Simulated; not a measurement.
# Yb2Co4, PBE +U: a self-consistent calculation at fixed positions

Program: an electronic-structure code (development build), plane waves with its own PAW datasets. The cell matches entry 1524592 of the Crystallography Open Database, at 1.037 times its volume per atom.

## Input

Lengths are in Å, energies in eV and positions fractional. Keys for the starting density, mixing and convergence are left out.

```yaml
crystal:
  lattice:
    - [0.0, 3.60352299, 3.60352299]
    - [3.60352299, 0.0, 3.60352299]
    - [3.60352299, 3.60352299, 0.0]
  atoms:
    - { symbol: Yb, position: [0.0, 0.0, 0.0], spin: 1.0 }
    - { symbol: Yb, position: [0.25, 0.25, 0.25], spin: 1.0 }
    - { symbol: Co, position: [0.625, 0.625, 0.625], spin: 3.0 }
    - { symbol: Co, position: [0.125, 0.625, 0.625], spin: 3.0 }
    - { symbol: Co, position: [0.625, 0.625, 0.125], spin: 3.0 }
    - { symbol: Co, position: [0.625, 0.125, 0.625], spin: 3.0 }
kpoints:
  mp_grid: { grid: [4, 4, 4], shift: [0.0, 0.0, 0.0] }
magnetization:
  spin_polarized: true
scf:
  occupations: { method: fermi_dirac, width: 0.0429 }
hamiltonian:
  pseudopotentials: { kind: paw }
  xc: pbe
  hubbard:
    projectors: all-electron-ortho-atomic
    sites:
      - { species: Co, l: d, u_eff: 2.37 }
      - { species: Yb, l: f, u_eff: 6.44 }
basis:
  ecutwfc: 420
```

## Result

- Free energy: -48087.2094 eV per cell, -8014.5349 eV per atom (its zero depends on the PAW datasets)
- Energy extrapolated to zero smearing: -48087.2013 eV per cell
- Valence electrons: 116
- k-points at the start of the run: 36 (the crystal's symmetry wasn't imposed)
- Spin: collinear
- Total spin moment of the cell: about 5.7 μB

Electrons near each atom are the smooth valence density's integral over a sphere (radii in Å: Yb 1.40, Co 1.39). The spheres may overlap, only waves up to 11 Å⁻¹ are summed, and the values aren't ionic charges. The spin moments are the program's own, from other spheres that don't overlap.

| Atom | Electrons | Spin moment, μB |
|---|---|---|
| Yb 1 | 22.31 | -0.11 |
| Yb 2 | 22.31 | -0.11 |
| Co 3 | 16.63 | 1.73 |
| Co 4 | 16.67 | 1.62 |
| Co 5 | 16.70 | 1.57 |
| Co 6 | 16.67 | 1.62 |

Long-wave Fourier components of the smooth valence density, as its integral over the cell times exp(-iG·r), in electrons:

| h k l | d, Å | Re | Im |
|---|---|---|---|
| 0 0 1 | 4.161 | -1.01 | 1.01 |
| 0 1 0 | 4.161 | -1.04 | 1.04 |
| 1 0 0 | 4.161 | -1.04 | 1.04 |
| 1 1 1 | 4.161 | -1.07 | -1.07 |
| 0 1 1 | 3.603 | 0.00 | 0.02 |
| 1 0 1 | 3.603 | 0.00 | 0.02 |
| 1 1 0 | 3.603 | 0.00 | 0.02 |
| 0 1 -1 | 2.548 | 29.7 | 0.00 |
| 1 0 -1 | 2.548 | 29.7 | 0.00 |
| 1 1 2 | 2.548 | 29.6 | 0.00 |
| 1 -1 0 | 2.548 | 29.6 | 0.00 |
| 1 2 1 | 2.548 | 29.7 | 0.00 |
| 2 1 1 | 2.548 | 29.7 | 0.00 |
| 0 1 2 | 2.173 | 27.5 | 27.5 |

This state isn't known to be the ground state.
